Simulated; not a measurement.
# Cd4, a composed functional: a self-consistent calculation at fixed positions

Program: an electronic-structure code (development build), plane waves with its own PAW datasets. The cell is disordered. It was generated, and needn't be a real material.

## Input

Lengths are in Å, energies in eV and positions fractional. Keys for the starting density, mixing and convergence are left out.

```yaml
crystal:
  lattice:
    - [4.466111, 0.422578, -0.606189]
    - [-1.010282, 5.067189, 0.783431]
    - [0.739187, -0.077366, 3.964414]
  atoms:
    - { symbol: Cd, position: [0.979651, 0.857453, 0.254095] }
    - { symbol: Cd, position: [0.129589, 0.370606, 0.574247] }
    - { symbol: Cd, position: [0.476269, 0.939432, 0.691732] }
    - { symbol: Cd, position: [0.624387, 0.40341, 0.036578] }
kpoints:
  mp_grid: { grid: [4, 4, 5], shift: [0.5, 0.0, 0.5] }
magnetization:
  spin_polarized: false
scf:
  occupations: { method: fermi_dirac }
  lower_state_search: "off"
hamiltonian:
  pseudopotentials: { kind: paw }
  xc:
    exchange: { pbe: { weight: 1.0, kappa: 1.017, mu: 0.2757 } }
    correlation: pbe
basis:
  ecutwfc: 420
```

## Result

- Free energy: -33213.8064 eV per cell, -8303.4516 eV per atom (its zero depends on the PAW datasets)
- Energy extrapolated to zero smearing: -33213.7845 eV per cell
- Valence electrons: 80
- k-points at the start of the run: 40
- Spin: not polarised

Electrons near each atom are the smooth valence density's integral over a sphere (radii in Å: Cd 1.40). The spheres may overlap, only waves up to 11 Å⁻¹ are summed, and the values aren't ionic charges.

| Atom | Electrons |
|---|---|
| Cd 1 | 18.73 |
| Cd 2 | 18.74 |
| Cd 3 | 18.74 |
| Cd 4 | 18.73 |

Long-wave Fourier components of the smooth valence density, as its integral over the cell times exp(-iG·r), in electrons:

| h k l | d, Å | Re | Im |
|---|---|---|---|
| 0 1 0 | 5.162 | 0.76 | -2.48 |
| 1 0 0 | 4.486 | -0.34 | -0.72 |
| 0 0 1 | 4.009 | -4.77 | 2.46 |
| 1 -1 0 | 3.618 | -0.24 | -6.76 |
| 0 1 1 | 3.331 | 1.38 | 0.86 |
| 1 1 0 | 3.194 | -5.03 | 2.47 |
| 1 0 1 | 3.081 | -3.05 | -0.81 |
| 0 1 -1 | 3.023 | -15.8 | -2.44 |
| 1 0 -1 | 2.905 | -22.7 | 37.2 |
| 1 -1 -1 | 2.716 | 25.4 | -3.37 |
| 1 -1 1 | 2.657 | -13.8 | -43.7 |
| 1 1 1 | 2.635 | 41.9 | -24.5 |
| 0 2 0 | 2.581 | 9.58 | 43.2 |
| 1 1 -1 | 2.380 | 9.61 | 22.2 |

This state isn't known to be the ground state.
